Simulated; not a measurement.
# Te6Pr, r2SCAN: a self-consistent calculation at fixed positions

Program: an electronic-structure code (development build), plane waves with its own PAW datasets. The system is an isolated atom, molecule or cluster in a periodic box.

## Input

Lengths are in Å, energies in eV and positions fractional. Keys for the starting density, mixing and convergence are left out.

```yaml
crystal:
  lattice:
    - [16.011465, 0.0, 0.0]
    - [0.0, 16.011465, 0.0]
    - [0.0, 0.0, 16.011465]
  atoms:
    - { symbol: Te, position: [0.357526033, 0.632978543, 0.452224436] }
    - { symbol: Te, position: [0.357526033, 0.367021457, 0.547775564] }
    - { symbol: Te, position: [0.5, 0.437768662, 0.310714881] }
    - { symbol: Te, position: [0.5, 0.562231338, 0.689285119] }
    - { symbol: Te, position: [0.642473967, 0.632978543, 0.452224436] }
    - { symbol: Te, position: [0.642473967, 0.367021457, 0.547775564] }
    - { symbol: Pr, position: [0.5, 0.5, 0.5], spin: 2 }
kpoints:
  mp_grid: { grid: [1, 1, 1], shift: [0.0, 0.0, 0.0] }
magnetization:
  spin_polarized: true
scf:
  occupations: { method: fermi_dirac }
hamiltonian:
  pseudopotentials: { kind: paw }
  xc: r2scan
basis:
  ecutwfc: 500
```

## Result

- Free energy: -48912.7153 eV per cell, -6987.5308 eV per atom (its zero depends on the PAW datasets)
- Energy extrapolated to zero smearing: -48912.6479 eV per cell
- Valence electrons: 109
- k-points at the start of the run: 1 (the crystal's symmetry wasn't imposed)
- Spin: collinear
- Total spin moment of the cell: about -7.0 μB

Electrons near each atom are the smooth valence density's integral over a sphere (radii in Å: Te 1.40, Pr 1.40). The spheres may overlap, only waves up to 11 Å⁻¹ are summed, and the values aren't ionic charges. The spin moments are the program's own, from other spheres that don't overlap.

| Atom | Electrons | Spin moment, μB |
|---|---|---|
| Te 1 | 13.89 | -1.02 |
| Te 2 | 13.89 | -1.01 |
| Te 3 | 13.90 | -0.99 |
| Te 4 | 13.90 | -0.99 |
| Te 5 | 13.89 | -1.01 |
| Te 6 | 13.89 | -1.02 |
| Pr 7 | 10.29 | 2.08 |

Long-wave Fourier components of the smooth valence density, as its integral over the cell times exp(-iG·r), in electrons:

| h k l | d, Å | Re | Im |
|---|---|---|---|
| 0 0 1 | 16.012 | -83.8 | 0.00 |
| 0 1 0 | 16.012 | -83.3 | 0.00 |
| 1 0 0 | 16.012 | -82.8 | 0.00 |
| 0 1 1 | 11.322 | 64.3 | 0.00 |
| 0 1 -1 | 11.322 | 59.1 | 0.00 |
| 1 0 1 | 11.322 | 59.9 | 0.00 |
| 1 0 -1 | 11.322 | 59.9 | 0.00 |
| 1 1 0 | 11.322 | 65.9 | 0.00 |
| 1 -1 0 | 11.322 | 65.9 | 0.00 |
| 1 1 1 | 9.244 | -43.5 | 0.00 |
| 1 1 -1 | 9.244 | -48.2 | 0.00 |
| 1 -1 1 | 9.244 | -48.2 | 0.00 |
| 1 -1 -1 | 9.244 | -43.5 | 0.00 |
| 0 0 2 | 8.006 | 38.3 | 0.00 |

This state isn't known to be the ground state.
